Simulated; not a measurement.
# La4Sb4Au4, a composed functional: a self-consistent calculation at fixed positions

Program: an electronic-structure code (development build), plane waves with its own PAW datasets. The cell is strained, with displaced atoms. It was generated, and needn't be a real material.

## Input

Lengths are in Å, energies in eV and positions fractional. Keys for the starting density, mixing and convergence are left out.

```yaml
crystal:
  lattice:
    - [2.435242, 4.2453, 0.045419]
    - [-2.389709, 4.219006, -0.063351]
    - [0.394695, -0.037568, 16.848134]
  atoms:
    - { symbol: La, position: [0.965554, 0.039955, 0.991881] }
    - { symbol: La, position: [0.997741, 0.974074, 0.517736] }
    - { symbol: Sb, position: [0.35129, 0.281624, 0.115949] }
    - { symbol: Sb, position: [0.675135, 0.612094, 0.609671] }
    - { symbol: Sb, position: [0.331196, 0.379134, 0.399997] }
    - { symbol: Sb, position: [0.704401, 0.634808, 0.880179] }
    - { symbol: Au, position: [0.335443, 0.340681, 0.638776] }
    - { symbol: Au, position: [0.679298, 0.70543, 0.163616] }
    - { symbol: Au, position: [0.37236, 0.274546, 0.836144] }
    - { symbol: Au, position: [0.628881, 0.691941, 0.340059] }
    - { symbol: La, position: [0.037515, 0.959226, 0.23752] }
    - { symbol: La, position: [0.984037, 0.0301, 0.730243] }
kpoints:
  mp_grid: { grid: [4, 4, 1], shift: [0.5, 0.5, 0.5] }
magnetization:
  spin_polarized: false
scf:
  occupations: { method: fermi_dirac, width: 0.02 }
  lower_state_search: "off"
hamiltonian:
  pseudopotentials: { kind: paw }
  xc: { exchange: r2scan, correlation: pbesol }
basis:
  ecutwfc: 500
```

## Result

- Free energy: -103853.7021 eV per cell, -8654.4752 eV per atom (its zero depends on the PAW datasets)
- Energy extrapolated to zero smearing: -103853.7020 eV per cell
- Valence electrons: 180
- k-points at the start of the run: 8
- Spin: not polarised

Electrons near each atom are the smooth valence density's integral over a sphere (radii in Å: La 1.40, Sb 1.40, Au 1.40). The spheres may overlap, only waves up to 11 Å⁻¹ are summed, and the values aren't ionic charges.

| Atom | Electrons |
|---|---|
| La 1 | 8.08 |
| La 2 | 8.19 |
| Sb 3 | 13.26 |
| Sb 4 | 13.34 |
| Sb 5 | 13.12 |
| Sb 6 | 13.17 |
| Au 7 | 17.96 |
| Au 8 | 18.00 |
| Au 9 | 17.84 |
| Au 10 | 17.82 |
| La 11 | 8.17 |
| La 12 | 8.17 |

Long-wave Fourier components of the smooth valence density, as its integral over the cell times exp(-iG·r), in electrons:

| h k l | d, Å | Re | Im |
|---|---|---|---|
| 0 0 1 | 16.835 | -4.75 | 1.16 |
| 0 0 2 | 8.417 | -17.8 | -6.65 |
| 0 0 3 | 5.612 | -6.34 | 8.65 |
| 1 1 0 | 4.232 | -27.3 | 1.09 |
| 1 0 0 | 4.209 | -30.5 | 3.28 |
| 0 0 4 | 4.209 | -58.1 | -1.59 |
| 0 1 0 | 4.169 | -21.9 | -2.30 |
| 1 0 1 | 4.120 | 13.8 | 8.91 |
| 1 1 -1 | 4.109 | 5.26 | -6.52 |
| 1 1 1 | 4.100 | -22.2 | 1.34 |
| 0 1 -1 | 4.087 | -15.7 | 0.00 |
| 1 0 -1 | 4.047 | -9.17 | 3.29 |
| 0 1 1 | 4.008 | 35.8 | -6.46 |
| 1 0 2 | 3.823 | 7.67 | -7.54 |

This state isn't known to be the ground state.
